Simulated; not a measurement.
# Pt4Ge4, r2SCAN: a self-consistent calculation at fixed positions

Program: an electronic-structure code (development build), plane waves with its own PAW datasets. The cell is strained, with displaced atoms. It was generated, and needn't be a real material.

## Input

Lengths are in Å, energies in eV and positions fractional. Keys for the starting density, mixing and convergence are left out.

```yaml
crystal:
  lattice:
    - [5.603666, -0.021871, 0.001022]
    - [-0.014138, 3.607917, 0.000412]
    - [0.001088, 0.000679, 5.927213]
  atoms:
    - { symbol: Pt, position: [0.00182, 0.238396, 0.191541] }
    - { symbol: Pt, position: [0.501899, 0.75885, 0.696657] }
    - { symbol: Pt, position: [0.51099, 0.253242, 0.302596] }
    - { symbol: Pt, position: [0.991638, 0.754901, 0.810572] }
    - { symbol: Ge, position: [0.178799, 0.248938, 0.586472] }
    - { symbol: Ge, position: [0.320171, 0.748963, 0.08839] }
    - { symbol: Ge, position: [0.687044, 0.248366, 0.911788] }
    - { symbol: Ge, position: [0.818546, 0.759818, 0.404711] }
kpoints:
  mp_grid: { grid: [3, 5, 3], shift: [0.5, 0.5, 0.0] }
magnetization:
  spin_polarized: false
scf:
  occupations: { method: fermi_dirac, width: 0.0103 }
  lower_state_search: "off"
hamiltonian:
  pseudopotentials: { kind: paw }
  xc: r2scan
basis:
  ecutwfc: 500
```

## Result

- Free energy: -67361.8309 eV per cell, -8420.2289 eV per atom (its zero depends on the PAW datasets)
- Energy extrapolated to zero smearing: -67361.8306 eV per cell
- Valence electrons: 128
- k-points at the start of the run: 23
- Spin: not polarised

Electrons near each atom are the smooth valence density's integral over a sphere (radii in Å: Pt 1.40, Ge 1.40). The spheres may overlap, only waves up to 11 Å⁻¹ are summed, and the values aren't ionic charges.

| Atom | Electrons |
|---|---|
| Pt 1 | 17.44 |
| Pt 2 | 17.37 |
| Pt 3 | 17.40 |
| Pt 4 | 17.40 |
| Ge 5 | 13.34 |
| Ge 6 | 13.41 |
| Ge 7 | 13.52 |
| Ge 8 | 13.47 |

Long-wave Fourier components of the smooth valence density, as its integral over the cell times exp(-iG·r), in electrons:

| h k l | d, Å | Re | Im |
|---|---|---|---|
| 0 0 1 | 5.927 | 1.43 | -0.68 |
| 1 0 0 | 5.604 | 0.48 | 2.20 |
| 1 0 1 | 4.073 | 3.12 | 0.30 |
| 1 0 -1 | 4.071 | 2.92 | 0.24 |
| 0 1 0 | 3.608 | 2.53 | -0.01 |
| 0 1 1 | 3.082 | -21.1 | 0.55 |
| 0 1 -1 | 3.082 | 20.7 | 0.27 |
| 1 -1 0 | 3.044 | 0.92 | 1.19 |
| 1 1 0 | 3.023 | 1.13 | 0.08 |
| 0 0 2 | 2.964 | -16.3 | 0.57 |
| 2 0 0 | 2.802 | 16.4 | -0.44 |
| 1 -1 1 | 2.708 | -27.5 | -0.96 |
| 1 -1 -1 | 2.708 | -26.9 | 0.27 |
| 1 1 1 | 2.693 | 28.5 | -2.04 |

This state isn't known to be the ground state.
